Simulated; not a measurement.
# SmB6, PBE: a self-consistent calculation at fixed positions

Program: an electronic-structure code (development build), plane waves with its own PAW datasets. The cell matches entry 2104763 of the Crystallography Open Database, at 1.017 times its volume per atom.

## Input

Lengths are in Å, energies in eV and positions fractional. Keys for the starting density, mixing and convergence are left out.

```yaml
crystal:
  lattice:
    - [4.1554778, 0.0, 0.0]
    - [0.0, 4.1554778, 0.0]
    - [0.0, 0.0, 4.1554778]
  atoms:
    - { symbol: Sm, position: [0.5, 0.5, 0.5] }
    - { symbol: B, position: [0.0, 0.0, 0.2967] }
    - { symbol: B, position: [0.0, 0.0, 0.7033] }
    - { symbol: B, position: [0.2967, 0.0, 0.0] }
    - { symbol: B, position: [0.7033, 0.0, 0.0] }
    - { symbol: B, position: [0.0, 0.2967, 0.0] }
    - { symbol: B, position: [0.0, 0.7033, 0.0] }
kpoints:
  mp_grid: { grid: [4, 4, 4], shift: [0.5, 0.5, 0.5] }
magnetization:
  spin_polarized: true
scf:
  occupations: { method: fermi_dirac }
hamiltonian:
  pseudopotentials: { kind: paw }
  xc: pbe
basis:
  ecutwfc: 420
```

## Result

- Free energy: -9183.5413 eV per cell, -1311.9345 eV per atom (its zero depends on the PAW datasets)
- Energy extrapolated to zero smearing: -9183.4292 eV per cell
- Valence electrons: 34
- k-points at the start of the run: 32 (the crystal's symmetry wasn't imposed)
- Spin: collinear
- Total spin moment of the cell: about 5.8 μB

Electrons near each atom are the smooth valence density's integral over a sphere (radii in Å: Sm 1.40, B 1.15). The spheres may overlap, only waves up to 11 Å⁻¹ are summed, and the values aren't ionic charges. The spin moments are the program's own, from other spheres that don't overlap.

| Atom | Electrons | Spin moment, μB |
|---|---|---|
| Sm 1 | 13.69 | 5.60 |
| B 2 | 3.60 | 0.00 |
| B 3 | 3.60 | 0.00 |
| B 4 | 3.60 | 0.00 |
| B 5 | 3.60 | 0.00 |
| B 6 | 3.60 | 0.00 |
| B 7 | 3.60 | 0.00 |

Long-wave Fourier components of the smooth valence density, as its integral over the cell times exp(-iG·r), in electrons:

| h k l | d, Å | Re | Im |
|---|---|---|---|
| 0 0 1 | 4.155 | -4.19 | 0.00 |
| 0 1 0 | 4.155 | -4.19 | 0.00 |
| 1 0 0 | 4.155 | -4.19 | 0.00 |
| 0 1 1 | 2.938 | 9.71 | 0.00 |
| 0 1 -1 | 2.938 | 9.71 | 0.00 |
| 1 0 1 | 2.938 | 9.71 | 0.00 |
| 1 0 -1 | 2.938 | 9.71 | 0.00 |
| 1 1 0 | 2.938 | 9.71 | 0.00 |
| 1 -1 0 | 2.938 | 9.71 | 0.00 |
| 1 1 1 | 2.399 | -8.54 | 0.00 |
| 1 1 -1 | 2.399 | -8.54 | 0.00 |
| 1 -1 1 | 2.399 | -8.54 | 0.00 |
| 1 -1 -1 | 2.399 | -8.54 | 0.00 |
| 0 0 2 | 2.078 | 6.99 | 0.00 |

This state isn't known to be the ground state. An open f shell has many self-consistent states, and a run often ends in a higher one.
